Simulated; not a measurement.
# Tb6In2Mo2, PBE: a self-consistent calculation at fixed positions

Program: an electronic-structure code (development build), plane waves with its own PAW datasets. The cell is disordered. It was generated, and needn't be a real material.

## Input

Lengths are in Å, energies in eV and positions fractional. Keys for the starting density, mixing and convergence are left out.

```yaml
crystal:
  lattice:
    - [6.647366, 0.071467, 0.044193]
    - [1.569692, 5.158171, 2.349351]
    - [0.883424, -0.925742, 7.007928]
  atoms:
    - { symbol: Tb, position: [0.534053, 0.411379, 0.952911] }
    - { symbol: Tb, position: [0.016793, 0.206928, 0.085068] }
    - { symbol: Tb, position: [0.428517, 0.993476, 0.328316] }
    - { symbol: Tb, position: [0.429071, 0.997064, 0.814133] }
    - { symbol: Tb, position: [0.81388, 0.11508, 0.521895] }
    - { symbol: Tb, position: [0.004173, 0.771012, 0.928789] }
    - { symbol: In, position: [0.270508, 0.61249, 0.619032] }
    - { symbol: In, position: [0.705638, 0.578621, 0.220481] }
    - { symbol: Mo, position: [0.122216, 0.46049, 0.339755] }
    - { symbol: Mo, position: [0.876054, 0.560509, 0.653611] }
kpoints:
  mp_grid: { grid: [3, 4, 3], shift: [0.5, 0.0, 0.0] }
magnetization:
  spin_polarized: false
scf:
  occupations: { method: fermi_dirac }
  lower_state_search: "off"
hamiltonian:
  pseudopotentials: { kind: paw }
  xc: pbe
basis:
  ecutwfc: 420
```

## Result

- Free energy: -80735.8630 eV per cell, -8073.5863 eV per atom (its zero depends on the PAW datasets)
- Energy extrapolated to zero smearing: -80733.6799 eV per cell
- Valence electrons: 168
- k-points at the start of the run: 19
- Spin: not polarised

Electrons near each atom are the smooth valence density's integral over a sphere (radii in Å: Tb 1.40, In 1.40, Mo 1.40). The spheres may overlap, only waves up to 11 Å⁻¹ are summed, and the values aren't ionic charges.

| Atom | Electrons |
|---|---|
| Tb 1 | 17.06 |
| Tb 2 | 17.11 |
| Tb 3 | 17.03 |
| Tb 4 | 16.96 |
| Tb 5 | 17.02 |
| Tb 6 | 17.13 |
| In 7 | 11.75 |
| In 8 | 11.76 |
| Mo 9 | 12.55 |
| Mo 10 | 12.54 |

Long-wave Fourier components of the smooth valence density, as its integral over the cell times exp(-iG·r), in electrons:

| h k l | d, Å | Re | Im |
|---|---|---|---|
| 0 0 1 | 6.761 | 7.94 | 2.83 |
| 1 0 0 | 6.377 | 6.31 | 2.03 |
| 0 1 0 | 5.405 | -3.10 | -3.98 |
| 0 1 1 | 4.985 | -19.8 | -0.40 |
| 1 1 0 | 4.761 | -8.24 | -4.28 |
| 1 0 1 | 4.750 | 0.09 | -6.50 |
| 1 1 1 | 4.565 | -12.7 | 4.54 |
| 1 0 -1 | 4.536 | -0.98 | 0.57 |
| 0 1 -1 | 3.728 | 9.46 | -2.65 |
| 1 -1 0 | 3.688 | -20.0 | -7.77 |
| 1 -1 -1 | 3.499 | 13.0 | -19.5 |
| 1 1 -1 | 3.450 | 27.9 | -16.5 |
| 0 0 2 | 3.380 | 6.97 | 10.4 |
| 0 1 2 | 3.333 | -7.87 | 2.69 |

This state isn't known to be the ground state.
